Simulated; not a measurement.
# Sr2NBr, a composed functional: a self-consistent calculation at fixed positions

Program: an electronic-structure code (development build), plane waves with its own PAW datasets. The cell matches entry 1528372 of the Crystallography Open Database, at 0.991 times its volume per atom.

## Input

Lengths are in Å, energies in eV and positions fractional. Keys for the starting density, mixing and convergence are left out.

```yaml
crystal:
  lattice:
    - [3.920702, 0.0, 0.0]
    - [-1.960351, 3.395429, 0.0]
    - [0.0, -2.263616, 7.257675]
  atoms:
    - { symbol: Sr, position: [0.2277, 0.4554, 0.6831] }
    - { symbol: Sr, position: [0.7723, 0.5446, 0.3169] }
    - { symbol: "N", position: [0.5, 0.0, 0.5] }
    - { symbol: Br, position: [0.0, 0.0, 0.0] }
kpoints:
  mp_grid: { grid: [5, 6, 3], shift: [0.0, 0.0, 0.5] }
magnetization:
  spin_polarized: false
scf:
  occupations: { method: fermi_dirac, width: 0.0113 }
  lower_state_search: "off"
hamiltonian:
  pseudopotentials: { kind: paw }
  xc: { exchange: r2scan, correlation: pbe }
basis:
  ecutwfc: 500
```

## Result

- Free energy: -10292.9292 eV per cell, -2573.2323 eV per atom (its zero depends on the PAW datasets)
- Energy extrapolated to zero smearing: -10292.9292 eV per cell
- Valence electrons: 32
- k-points at the start of the run: 46
- Spin: not polarised

Electrons near each atom are the smooth valence density's integral over a sphere (radii in Å: Sr 1.40, N 1.02, Br 1.40). The spheres may overlap, only waves up to 11 Å⁻¹ are summed, and the values aren't ionic charges.

| Atom | Electrons |
|---|---|
| Sr 1 | 8.11 |
| Sr 2 | 8.11 |
| N 3 | 4.73 |
| Br 4 | 6.20 |

Long-wave Fourier components of the smooth valence density, as its integral over the cell times exp(-iG·r), in electrons:

| h k l | d, Å | Re | Im |
|---|---|---|---|
| 0 0 1 | 7.258 | -5.83 | 0.00 |
| 0 0 2 | 3.629 | 0.56 | 0.00 |
| 0 1 -1 | 3.355 | 0.96 | 0.00 |
| 1 0 0 | 3.355 | 0.96 | 0.00 |
| 1 -1 0 | 3.355 | 0.96 | 0.00 |
| 1 0 -1 | 3.241 | -2.60 | 0.00 |
| 1 -1 1 | 3.241 | -2.60 | 0.00 |
| 0 1 0 | 3.241 | -2.60 | 0.00 |
| 0 1 -2 | 2.881 | 13.7 | 0.00 |
| 1 0 1 | 2.881 | 13.7 | 0.00 |
| 1 -1 -1 | 2.881 | 13.7 | 0.00 |
| 0 1 1 | 2.678 | 4.29 | 0.00 |
| 1 0 -2 | 2.678 | 4.29 | 0.00 |
| 1 -1 2 | 2.678 | 4.29 | 0.00 |

This state isn't known to be the ground state.
